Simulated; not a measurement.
# Ru2Sb2, PBE with spin-orbit coupling: a self-consistent calculation at fixed positions

Program: an electronic-structure code (development build), plane waves with its own PAW datasets. The cell is a known structure type with other elements put in, at an estimated volume. It was generated, and needn't be a real material.

## Input

Lengths are in Å, energies in eV and positions fractional. Keys for the starting density, mixing and convergence are left out.

```yaml
crystal:
  lattice:
    - [2.018526, 3.496185, 0.0]
    - [-2.018526, 3.496185, 0.0]
    - [0.0, 0.0, 5.348849]
  atoms:
    - { symbol: Ru, position: [0.0, 0.0, 0.0], spin: 2, spin_axis: [0.0, 0.0, 1.0] }
    - { symbol: Ru, position: [0.0, 0.0, 0.5], spin: -2, spin_axis: [0.0, 0.0, 1.0] }
    - { symbol: Sb, position: [0.33333, 0.33334, 0.25] }
    - { symbol: Sb, position: [0.66666, 0.66667, 0.75] }
kpoints:
  mp_grid: { grid: [5, 5, 4], shift: [0.0, 0.0, 0.5] }
magnetization:
  noncollinear: true
  spin_orbit: true
scf:
  occupations: { method: gaussian, width: 0.0708 }
hamiltonian:
  pseudopotentials: { kind: paw_fr }
  xc: pbe
basis:
  ecutwfc: 420
```

## Result

- Free energy: -24734.3078 eV per cell, -6183.5769 eV per atom (its zero depends on the PAW datasets)
- Energy extrapolated to zero smearing: -24734.3024 eV per cell
- Valence electrons: 62
- k-points at the start of the run: 10
- Spin: spinor wavefunctions, with every site's spin moment under 0.01 μB

Electrons near each atom are the smooth valence density's integral over a sphere (radii in Å: Ru 1.40, Sb 1.40). The spheres may overlap, only waves up to 11 Å⁻¹ are summed, and the values aren't ionic charges.

| Atom | Electrons |
|---|---|
| Ru 1 | 15.39 |
| Ru 2 | 15.39 |
| Sb 3 | 13.30 |
| Sb 4 | 13.30 |

Long-wave Fourier components of the smooth valence density, as the integral over the cell of the density times exp(-iG·r), in electrons:

| h k l | d, Å | Re | Im |
|---|---|---|---|
| 1 1 0 | 3.496 | 12.0 | 0.00 |
| 0 1 0 | 3.496 | 12.0 | 0.00 |
| 1 0 0 | 3.496 | 12.0 | 0.00 |
| 1 1 1 | 2.926 | 15.0 | 0.00 |
| 1 1 -1 | 2.926 | -15.0 | 0.00 |
| 0 1 1 | 2.926 | -15.0 | 0.00 |
| 0 1 -1 | 2.926 | 15.0 | 0.00 |
| 1 0 1 | 2.926 | -15.0 | 0.00 |
| 1 0 -1 | 2.926 | 15.0 | 0.00 |
| 0 0 2 | 2.674 | 1.24 | 0.00 |
| 0 1 2 | 2.124 | 19.0 | 0.00 |
| 0 1 -2 | 2.124 | 19.0 | 0.00 |
| 1 0 2 | 2.124 | 19.0 | 0.00 |
| 1 0 -2 | 2.124 | 19.0 | 0.00 |

This state isn't known to be the ground state.
